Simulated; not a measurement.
# NaCrSe2, r2SCAN: a self-consistent calculation at fixed positions

Program: an electronic-structure code (development build), plane waves with its own PAW datasets. The cell matches entry 9012110 of the Crystallography Open Database, at 0.976 times its volume per atom.

## Input

Lengths are in Å, energies in eV and positions fractional. Keys for the starting density, mixing and convergence are left out.

```yaml
crystal:
  lattice:
    - [1.85120453, 1.06879125, 6.69164584]
    - [-1.85120453, 1.06879125, 6.69164584]
    - [0.0, -2.1375825, 6.69164584]
  atoms:
    - { symbol: Na, position: [0.5, 0.5, 0.5] }
    - { symbol: Cr, position: [0.0, 0.0, 0.0] }
    - { symbol: Se, position: [0.2655, 0.2655, 0.2655] }
    - { symbol: Se, position: [0.7345, 0.7345, 0.7345] }
kpoints:
  mp_grid: { grid: [6, 6, 6], shift: [0.5, 0.5, 0.5] }
magnetization:
  spin_polarized: false
scf:
  occupations: { method: fermi_dirac }
  lower_state_search: "off"
hamiltonian:
  pseudopotentials: { kind: paw }
  xc: r2scan
basis:
  ecutwfc: 500
```

## Result

- Free energy: -15829.7042 eV per cell, -3957.4260 eV per atom (its zero depends on the PAW datasets)
- Energy extrapolated to zero smearing: -15829.5944 eV per cell
- Valence electrons: 55
- k-points at the start of the run: 28
- Spin: not polarised

Electrons near each atom are the smooth valence density's integral over a sphere (radii in Å: Na 1.40, Cr 1.40, Se 1.40). The spheres may overlap, only waves up to 11 Å⁻¹ are summed, and the values aren't ionic charges.

| Atom | Electrons |
|---|---|
| Na 1 | 8.27 |
| Cr 2 | 13.31 |
| Se 3 | 15.17 |
| Se 4 | 15.17 |

Long-wave Fourier components of the smooth valence density, as its integral over the cell times exp(-iG·r), in electrons:

| h k l | d, Å | Re | Im |
|---|---|---|---|
| 1 1 1 | 6.692 | 12.9 | 0.00 |
| 2 2 2 | 3.346 | -2.64 | 0.00 |
| 0 0 1 | 3.166 | 0.71 | 0.00 |
| 0 1 0 | 3.166 | 0.71 | 0.00 |
| 1 0 0 | 3.166 | 0.71 | 0.00 |
| 0 1 1 | 3.054 | -5.55 | 0.00 |
| 1 0 1 | 3.054 | -5.55 | 0.00 |
| 1 1 0 | 3.054 | -5.55 | 0.00 |
| 1 1 2 | 2.702 | 33.8 | 0.00 |
| 1 2 1 | 2.702 | 33.8 | 0.00 |
| 2 1 1 | 2.702 | 33.8 | 0.00 |
| 1 2 2 | 2.506 | -6.89 | 0.00 |
| 2 2 1 | 2.506 | -6.89 | 0.00 |
| 2 1 2 | 2.506 | -6.89 | 0.00 |

This state isn't known to be the ground state.
